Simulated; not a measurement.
# Cl4Mg2, r2SCAN: a self-consistent calculation at fixed positions

Program: an electronic-structure code (development build), plane waves with its own PAW datasets. The cell is strained, with displaced atoms. It was generated, and needn't be a real material.

## Input

Lengths are in Å, energies in eV and positions fractional. Keys for the starting density, mixing and convergence are left out.

```yaml
crystal:
  lattice:
    - [5.235172, 3.15577, -0.138116]
    - [-1.750766, 3.165657, -0.007426]
    - [-0.106372, -0.075372, 5.905022]
  atoms:
    - { symbol: Cl, position: [0.095064, 0.413774, 0.237733] }
    - { symbol: Cl, position: [0.59839, 0.042944, 0.257405] }
    - { symbol: Cl, position: [0.293377, 0.957609, 0.817838] }
    - { symbol: Cl, position: [0.827843, 0.361519, 0.729902] }
    - { symbol: Mg, position: [0.011953, 0.027482, 0.018516] }
    - { symbol: Mg, position: [0.4969, 0.473836, 0.96799] }
kpoints:
  mp_grid: { grid: [3, 5, 3], shift: [0.0, 0.0, 0.5] }
magnetization:
  spin_polarized: false
scf:
  occupations: { method: fermi_dirac }
  lower_state_search: "off"
hamiltonian:
  pseudopotentials: { kind: paw }
  xc: r2scan
total_charge: 1
basis:
  ecutwfc: 500
```

## Result

- Free energy: -8199.5912 eV per cell, -1366.5985 eV per atom (its zero depends on the PAW datasets)
- Energy extrapolated to zero smearing: -8199.5057 eV per cell
- Valence electrons: 47
- k-points at the start of the run: 23
- Spin: not polarised

Electrons near each atom are the smooth valence density's integral over a sphere (radii in Å: Cl 1.28, Mg 1.40). The spheres may overlap, only waves up to 11 Å⁻¹ are summed, and the values aren't ionic charges.

| Atom | Electrons |
|---|---|
| Cl 1 | 6.28 |
| Cl 2 | 6.07 |
| Cl 3 | 6.34 |
| Cl 4 | 6.12 |
| Mg 5 | 9.78 |
| Mg 6 | 9.05 |

Long-wave Fourier components of the smooth valence density, as its integral over the cell times exp(-iG·r), in electrons:

| h k l | d, Å | Re | Im |
|---|---|---|---|
| 1 0 0 | 6.104 | 1.29 | -1.25 |
| 0 0 1 | 5.901 | 19.0 | 0.17 |
| 1 0 -1 | 4.340 | -0.25 | -2.20 |
| 1 0 1 | 4.151 | -0.17 | -5.12 |
| 0 1 0 | 3.615 | 1.89 | -8.22 |
| 1 1 0 | 3.162 | 9.35 | -4.73 |
| 0 1 -1 | 3.086 | 2.41 | -0.26 |
| 0 1 1 | 3.079 | 0.58 | -3.61 |
| 1 -1 0 | 3.061 | 3.87 | 0.31 |
| 2 0 0 | 3.052 | 11.6 | -2.73 |
| 0 0 2 | 2.950 | 1.12 | 2.63 |
| 1 1 -1 | 2.817 | 4.97 | -8.53 |
| 2 0 -1 | 2.761 | 22.4 | 5.11 |
| 1 1 1 | 2.758 | 20.5 | 5.10 |

This state isn't known to be the ground state.
